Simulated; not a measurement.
# Mn2Se4Cs4Ni, r2SCAN: a self-consistent calculation at fixed positions

Program: an electronic-structure code (development build), plane waves with its own PAW datasets. The cell is a crystal's, with a point defect. It was generated, and needn't be a real material.

## Input

Lengths are in Å, energies in eV and positions fractional. Keys for the starting density, mixing and convergence are left out.

```yaml
crystal:
  lattice:
    - [0.098896, -0.171104, 7.003405]
    - [7.98096, 0.16457, 0.112287]
    - [4.096332, 6.983643, -3.628887]
  atoms:
    - { symbol: Mn, position: [0.243843, 0.015453, 0.003558] }
    - { symbol: Mn, position: [0.744076, 0.99714, 0.991259] }
    - { symbol: Se, position: [0.896977, 0.29657, 0.801008] }
    - { symbol: Se, position: [0.08193, 0.72507, 0.187329] }
    - { symbol: Se, position: [0.606488, 0.08287, 0.197125] }
    - { symbol: Se, position: [0.413322, 0.904658, 0.820727] }
    - { symbol: Cs, position: [0.154898, 0.185369, 0.299544] }
    - { symbol: Cs, position: [0.848525, 0.807738, 0.712072] }
    - { symbol: Cs, position: [0.353211, 0.480305, 0.707045] }
    - { symbol: Cs, position: [0.639253, 0.509293, 0.294173] }
    - { symbol: Ni, position: [0.467096, 0.802882, 0.363153] }
kpoints:
  mp_grid: { grid: [3, 3, 3], shift: [0.0, 0.0, 0.0] }
magnetization:
  spin_polarized: false
scf:
  occupations: { method: fermi_dirac }
  lower_state_search: "off"
hamiltonian:
  pseudopotentials: { kind: paw }
  xc: r2scan
basis:
  ecutwfc: 500
```

## Result

- Free energy: -58311.9342 eV per cell, -5301.0849 eV per atom (its zero depends on the PAW datasets)
- Energy extrapolated to zero smearing: -58311.7433 eV per cell
- Valence electrons: 148
- k-points at the start of the run: 14
- Spin: not polarised

Electrons near each atom are the smooth valence density's integral over a sphere (radii in Å: Mn 1.40, Se 1.40, Cs 1.40, Ni 1.38). The spheres may overlap, only waves up to 11 Å⁻¹ are summed, and the values aren't ionic charges.

| Atom | Electrons |
|---|---|
| Mn 1 | 14.12 |
| Mn 2 | 14.11 |
| Se 3 | 15.00 |
| Se 4 | 15.02 |
| Se 5 | 15.02 |
| Se 6 | 15.00 |
| Cs 7 | 6.68 |
| Cs 8 | 6.70 |
| Cs 9 | 6.69 |
| Cs 10 | 6.70 |
| Ni 11 | 17.37 |

Long-wave Fourier components of the smooth valence density, as its integral over the cell times exp(-iG·r), in electrons:

| h k l | d, Å | Re | Im |
|---|---|---|---|
| 0 1 1 | 7.016 | 47.0 | -15.7 |
| 0 0 1 | 6.804 | 30.5 | -12.5 |
| 0 1 0 | 6.749 | 42.9 | 16.1 |
| 1 0 -1 | 6.357 | 14.1 | -9.37 |
| 1 0 0 | 6.093 | -16.7 | -0.64 |
| 1 1 0 | 5.337 | -4.78 | -15.9 |
| 1 -1 -1 | 5.181 | -3.00 | -13.6 |
| 1 -1 -2 | 4.263 | 44.9 | 7.61 |
| 1 1 -1 | 4.220 | -17.6 | 9.31 |
| 1 1 1 | 4.179 | 15.9 | 10.6 |
| 0 1 2 | 4.020 | 13.3 | 4.69 |
| 1 -1 0 | 3.994 | -34.7 | 12.9 |
| 0 2 1 | 3.986 | -5.55 | 2.64 |
| 1 0 -2 | 3.900 | -1.01 | 15.1 |

This state isn't known to be the ground state.
